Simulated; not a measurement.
# Mo2S2, PBE +U: a self-consistent calculation at fixed positions

Program: an electronic-structure code (development build), plane waves with its own PAW datasets. The cell is a known structure type with other elements put in, then strained and with its atoms displaced. It was generated, and needn't be a real material.

## Input

Lengths are in Å, energies in eV and positions fractional. Keys for the starting density, mixing and convergence are left out.

```yaml
crystal:
  lattice:
    - [3.474931, 0.032867, -0.031636]
    - [-1.709002, 2.951725, 0.044063]
    - [-0.054733, 0.056425, 5.941015]
  atoms:
    - { symbol: Mo, position: [0.01085, 0.956747, 0.990667], spin: 2, spin_axis: [0.44217, 0.01282, 0.89684] }
    - { symbol: Mo, position: [0.993382, 0.968156, 0.518581], spin: 2, spin_axis: [0.45213, -0.00424, -0.89194] }
    - { symbol: S, position: [0.32934, 0.717627, 0.258966] }
    - { symbol: S, position: [0.635686, 0.325344, 0.752961] }
kpoints:
  mp_grid: { grid: [6, 6, 3], shift: [0.0, 0.5, 0.5] }
magnetization:
  noncollinear: true
  spin_orbit: false
scf:
  occupations: { method: fermi_dirac }
hamiltonian:
  pseudopotentials: { kind: paw }
  xc: pbe
  hubbard:
    projectors: all-electron-ortho-atomic
    sites: [{ species: Mo, l: d, u_eff: 3.29 }]
basis:
  ecutwfc: 420
```

## Result

- Free energy: -11709.4513 eV per cell, -2927.3628 eV per atom (its zero depends on the PAW datasets)
- Energy extrapolated to zero smearing: -11709.4154 eV per cell
- Valence electrons: 40
- k-points at the start of the run: 108
- Spin: spinor wavefunctions
- Total spin moment of the cell: about (0.0, 0.0, 0.0) μB

Electrons near each atom are the smooth valence density's integral over a sphere (radii in Å: Mo 1.40, S 1.32). The spheres may overlap, only waves up to 11 Å⁻¹ are summed, and the values aren't ionic charges. The spin moments are the program's own, under a smooth weight round each atom that overlaps its neighbours', so an atom can show some of a neighbour's spin and they needn't add up to the total.

| Atom | Electrons | Spin moment (x, y, z), μB |
|---|---|---|
| Mo 1 | 12.92 | 0.01, 0.01, 1.49 |
| Mo 2 | 12.92 | 0.01, -0.01, -1.47 |
| S 3 | 5.75 | 0.00, 0.00, 0.01 |
| S 4 | 5.92 | 0.00, 0.00, 0.00 |

Eigenvalues of the Hubbard occupation matrices (spin and orbital together):

- Mo 1 4d: 0.26 0.31 0.32 0.36 0.39 0.49 0.53 0.84 0.94 0.94
- Mo 2 4d: 0.26 0.31 0.34 0.36 0.40 0.47 0.51 0.85 0.94 0.94

Long-wave Fourier components of the smooth valence density, as its integral over the cell times exp(-iG·r), in electrons:

| h k l | d, Å | Re | Im |
|---|---|---|---|
| 0 0 1 | 5.939 | -0.12 | 2.09 |
| 1 0 0 | 3.024 | 12.6 | -0.57 |
| 1 -1 0 | 2.973 | 11.9 | -4.57 |
| 0 0 2 | 2.970 | 9.95 | -0.48 |
| 0 1 0 | 2.967 | 13.2 | 3.85 |
| 1 0 -1 | 2.701 | 3.56 | -1.47 |
| 1 0 1 | 2.688 | -3.41 | 0.21 |
| 1 -1 -1 | 2.686 | -3.76 | -3.41 |
| 0 1 1 | 2.675 | 3.56 | 0.96 |
| 0 1 -1 | 2.634 | -3.57 | -0.29 |
| 1 -1 1 | 2.632 | 3.19 | 0.72 |
| 1 -1 -2 | 2.128 | 10.5 | -1.42 |
| 1 0 -2 | 2.126 | 10.6 | 0.64 |
| 0 1 2 | 2.120 | 9.99 | 1.57 |

This state isn't known to be the ground state.
